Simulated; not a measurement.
# Ge2CaRu2, a composed functional: a self-consistent calculation at fixed positions

Program: an electronic-structure code (development build), plane waves with its own PAW datasets. The cell is a known structure type with other elements put in, then strained and with its atoms displaced. It was generated, and needn't be a real material.

## Input

Lengths are in Å, energies in eV and positions fractional. Keys for the starting density, mixing and convergence are left out.

```yaml
crystal:
  lattice:
    - [-0.006161, 4.148813, 0.007475]
    - [4.14223, -0.006161, 0.002157]
    - [2.065255, 2.061694, -5.328326]
  atoms:
    - { symbol: Ge, position: [0.384713, 0.449378, 0.2464] }
    - { symbol: Ge, position: [0.577752, 0.562276, 0.772182] }
    - { symbol: Ca, position: [0.988464, 0.080403, 0.964319] }
    - { symbol: Ru, position: [0.744945, 0.274972, 0.52571] }
    - { symbol: Ru, position: [0.279375, 0.834259, 0.47899] }
kpoints:
  mp_grid: { grid: [3, 3, 2], shift: [0, 0, 0] }
magnetization:
  spin_polarized: false
scf:
  occupations: { method: methfessel_paxton, width: 0.1291 }
hamiltonian:
  pseudopotentials: { kind: paw }
  xc: { preset: r2scan0, exx: 0.095 }
basis:
  ecutwfc: 500
```

## Result

The hybrid ran on the mesh above. Its free energy and density were then corrected to a 5×5×4 mesh, by adding the change that an r2SCAN run showed between the two meshes.

- Free energy: -22207.9002 eV per cell, -4441.5800 eV per atom (its zero depends on the PAW datasets)
- Valence electrons: 70
- k-points at the start of the run: 10
- Spin: not polarised

Electrons near each atom are the smooth valence density's integral over a sphere (radii in Å: Ge 1.40, Ca 1.40, Ru 1.40). The spheres may overlap, only waves up to 11 Å⁻¹ are summed, and the values aren't ionic charges.

| Atom | Electrons |
|---|---|
| Ge 1 | 13.36 |
| Ge 2 | 13.57 |
| Ca 3 | 8.45 |
| Ru 4 | 15.39 |
| Ru 5 | 15.23 |

Long-wave Fourier components of the smooth valence density, as its integral over the cell times exp(-iG·r), in electrons:

| h k l | d, Å | Re | Im |
|---|---|---|---|
| 0 0 1 | 5.333 | -17.2 | 2.07 |
| 1 0 0 | 3.871 | -13.8 | -1.41 |
| 0 1 0 | 3.863 | -10.6 | -3.98 |
| 1 0 1 | 3.862 | -8.39 | 1.23 |
| 0 1 1 | 3.860 | -3.53 | -0.69 |
| 1 -1 0 | 2.936 | 4.64 | 0.83 |
| 1 1 1 | 2.927 | 4.86 | 7.20 |
| 1 0 -1 | 2.704 | 18.4 | 0.54 |
| 0 1 -1 | 2.699 | 3.28 | -1.41 |
| 0 1 2 | 2.696 | 18.9 | -2.01 |
| 1 0 2 | 2.695 | 20.6 | 2.20 |
| 0 0 2 | 2.667 | 3.07 | 3.77 |
| 1 -1 -1 | 2.574 | 17.4 | 5.66 |
| 1 -1 1 | 2.570 | 24.6 | 8.02 |

This state isn't known to be the ground state.
